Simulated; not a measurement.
# Co5Tm, r2SCAN: a self-consistent calculation at fixed positions

Program: an electronic-structure code (development build), plane waves with its own PAW datasets. The cell is a known structure type with other elements put in, then strained and with its atoms displaced. It was generated, and needn't be a real material.

## Input

Lengths are in Å, energies in eV and positions fractional. Keys for the starting density, mixing and convergence are left out.

```yaml
crystal:
  lattice:
    - [2.380593, 4.375693, -0.013408]
    - [-2.45876, 4.420822, -0.111241]
    - [0.076022, -0.055922, 3.904027]
  atoms:
    - { symbol: Co, position: [0.309035, 0.373143, 0.994132] }
    - { symbol: Co, position: [0.710236, 0.643795, 0.003577] }
    - { symbol: Tm, position: [0.99755, 0.033328, 0.005691] }
    - { symbol: Co, position: [0.493668, 0.543583, 0.542182] }
    - { symbol: Co, position: [0.525902, 0.011024, 0.514888] }
    - { symbol: Co, position: [0.032849, 0.457271, 0.497375] }
kpoints:
  mp_grid: { grid: [4, 4, 5], shift: [0.5, 0.0, 0.5] }
magnetization:
  spin_polarized: false
scf:
  occupations: { method: cold, width: 0.0212 }
  lower_state_search: standard
hamiltonian:
  pseudopotentials: { kind: paw }
  xc: r2scan
basis:
  ecutwfc: 500
```

## Result

- Free energy: -38576.6942 eV per cell, -6429.4490 eV per atom (its zero depends on the PAW datasets)
- Energy extrapolated to zero smearing: -38576.6940 eV per cell
- Valence electrons: 108
- k-points at the start of the run: 40
- Spin: not polarised

Electrons near each atom are the smooth valence density's integral over a sphere (radii in Å: Co 1.39, Tm 1.40). The spheres may overlap, only waves up to 11 Å⁻¹ are summed, and the values aren't ionic charges.

| Atom | Electrons |
|---|---|
| Co 1 | 16.95 |
| Co 2 | 16.99 |
| Tm 3 | 20.94 |
| Co 4 | 16.87 |
| Co 5 | 16.85 |
| Co 6 | 17.06 |

Long-wave Fourier components of the smooth valence density, as its integral over the cell times exp(-iG·r), in electrons:

| h k l | d, Å | Re | Im |
|---|---|---|---|
| 1 1 0 | 4.396 | -11.1 | -2.87 |
| 0 1 0 | 4.269 | -14.5 | -3.80 |
| 1 0 0 | 4.207 | -4.89 | -0.37 |
| 0 0 1 | 3.901 | 4.41 | 4.36 |
| 1 1 -1 | 2.959 | 15.7 | -2.54 |
| 0 1 -1 | 2.951 | 10.4 | 1.05 |
| 1 0 1 | 2.890 | 20.4 | -3.52 |
| 1 1 1 | 2.878 | 14.9 | 0.85 |
| 1 0 -1 | 2.831 | 19.0 | 6.88 |
| 0 1 1 | 2.813 | 9.28 | -3.82 |
| 1 2 0 | 2.526 | 24.9 | 3.40 |
| 2 1 0 | 2.487 | 23.5 | -6.75 |
| 1 -1 0 | 2.418 | 23.2 | 12.4 |
| 2 2 0 | 2.198 | 30.8 | -10.6 |

This state isn't known to be the ground state.
